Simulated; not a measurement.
# Na8K4H5Ba2LaS6, a composed functional: a self-consistent calculation at fixed positions

Program: an electronic-structure code (development build), plane waves with its own PAW datasets. The cell is a stack of two films. It was generated, and needn't be a real material.

## Input

Lengths are in Å, energies in eV and positions fractional. Keys for the starting density, mixing and convergence are left out.

```yaml
crystal:
  lattice:
    - [7.179795, 0.282805, 0.029958]
    - [0.310299, 11.373734, -0.066825]
    - [0.045457, -0.061072, 10.770628]
  atoms:
    - { symbol: Na, position: [0.719846, 0.513877, 0.275521] }
    - { symbol: Na, position: [0.710639, 0.015883, 0.052294] }
    - { symbol: Na, position: [0.958533, 0.510607, 0.610647] }
    - { symbol: Na, position: [0.204197, 0.015168, 0.058687] }
    - { symbol: Na, position: [0.197, 0.518452, 0.282191] }
    - { symbol: Na, position: [0.459872, 0.012715, 0.397624] }
    - { symbol: K, position: [0.950466, 0.33197, 0.381213] }
    - { symbol: K, position: [0.452329, 0.840181, 0.607934] }
    - { symbol: K, position: [0.965553, 0.695424, 0.392564] }
    - { symbol: K, position: [0.45712, 0.190531, 0.611396] }
    - { symbol: Na, position: [0.454543, 0.262026, 0.157705] }
    - { symbol: Na, position: [0.460653, 0.759474, 0.165086] }
    - { symbol: H, position: [0.53884, 0.060764, 0.925546] }
    - { symbol: H, position: [0.556678, 0.505939, 0.763608] }
    - { symbol: H, position: [0.552106, 0.281715, 0.843874] }
    - { symbol: Ba, position: [0.054907, 0.569229, 0.828989] }
    - { symbol: Ba, position: [0.035036, 0.998932, 0.855378] }
    - { symbol: La, position: [0.545537, 0.784616, 0.843822] }
    - { symbol: S, position: [0.822798, 0.211285, 0.916343] }
    - { symbol: S, position: [0.282858, 0.346129, 0.761377] }
    - { symbol: S, position: [0.882219, 0.781425, 0.724021] }
    - { symbol: S, position: [0.22467, 0.780559, 0.96705] }
    - { symbol: H, position: [0.187526, 0.289038, 0.953669] }
    - { symbol: H, position: [0.916461, 0.267161, 0.730899] }
    - { symbol: S, position: [0.432915, 0.989507, 0.747283] }
    - { symbol: S, position: [0.6718, 0.583651, 0.942761] }
kpoints:
  mp_grid: { grid: [3, 2, 2], shift: [0.5, 0.5, 0.0] }
magnetization:
  spin_polarized: false
scf:
  occupations: { method: fermi_dirac }
  lower_state_search: "off"
hamiltonian:
  pseudopotentials: { kind: paw }
  xc: { exchange: r2scan, correlation: pbesol }
basis:
  ecutwfc: 500
```

## Result

- Free energy: -41861.1160 eV per cell, -1610.0429 eV per atom (its zero depends on the PAW datasets)
- Energy extrapolated to zero smearing: -41860.9642 eV per cell
- Valence electrons: 180
- k-points at the start of the run: 6
- Spin: not polarised

Electrons near each atom are the smooth valence density's integral over a sphere (radii in Å: Na 1.40, K 1.40, H 0.66, Ba 1.40, La 1.40, S 1.32). The spheres may overlap, only waves up to 11 Å⁻¹ are summed, and the values aren't ionic charges.

| Atom | Electrons |
|---|---|
| Na 1 | 8.24 |
| Na 2 | 8.36 |
| Na 3 | 8.29 |
| Na 4 | 8.30 |
| Na 5 | 8.26 |
| Na 6 | 8.19 |
| K 7 | 7.84 |
| K 8 | 8.21 |
| K 9 | 7.85 |
| K 10 | 7.95 |
| Na 11 | 8.15 |
| Na 12 | 8.23 |
| H 13 | 0.55 |
| H 14 | 0.47 |
| H 15 | 0.42 |
| Ba 16 | 7.41 |
| Ba 17 | 7.43 |
| La 18 | 8.38 |
| S 19 | 5.11 |
| S 20 | 5.13 |
| S 21 | 5.40 |
| S 22 | 5.44 |
| H 23 | 0.48 |
| H 24 | 0.49 |
| S 25 | 5.59 |
| S 26 | 5.28 |

Long-wave Fourier components of the smooth valence density, as its integral over the cell times exp(-iG·r), in electrons:

| h k l | d, Å | Re | Im |
|---|---|---|---|
| 0 1 0 | 11.352 | 3.90 | 14.4 |
| 0 0 1 | 10.770 | 16.2 | 12.6 |
| 0 1 -1 | 7.860 | 25.8 | -8.00 |
| 0 1 1 | 7.767 | 10.3 | 17.2 |
| 1 0 0 | 7.169 | -11.1 | -5.22 |
| 1 1 0 | 6.253 | -31.7 | -9.79 |
| 1 0 1 | 5.993 | -5.26 | 5.29 |
| 1 0 -1 | 5.943 | -6.18 | -6.19 |
| 1 -1 0 | 5.887 | -28.3 | -8.55 |
| 0 2 0 | 5.676 | 8.82 | -2.37 |
| 1 1 1 | 5.410 | 27.6 | -11.7 |
| 1 1 -1 | 5.405 | 29.7 | 4.16 |
| 0 0 2 | 5.385 | -14.1 | 10.9 |
| 1 -1 1 | 5.195 | 16.8 | 12.4 |

This state isn't known to be the ground state.
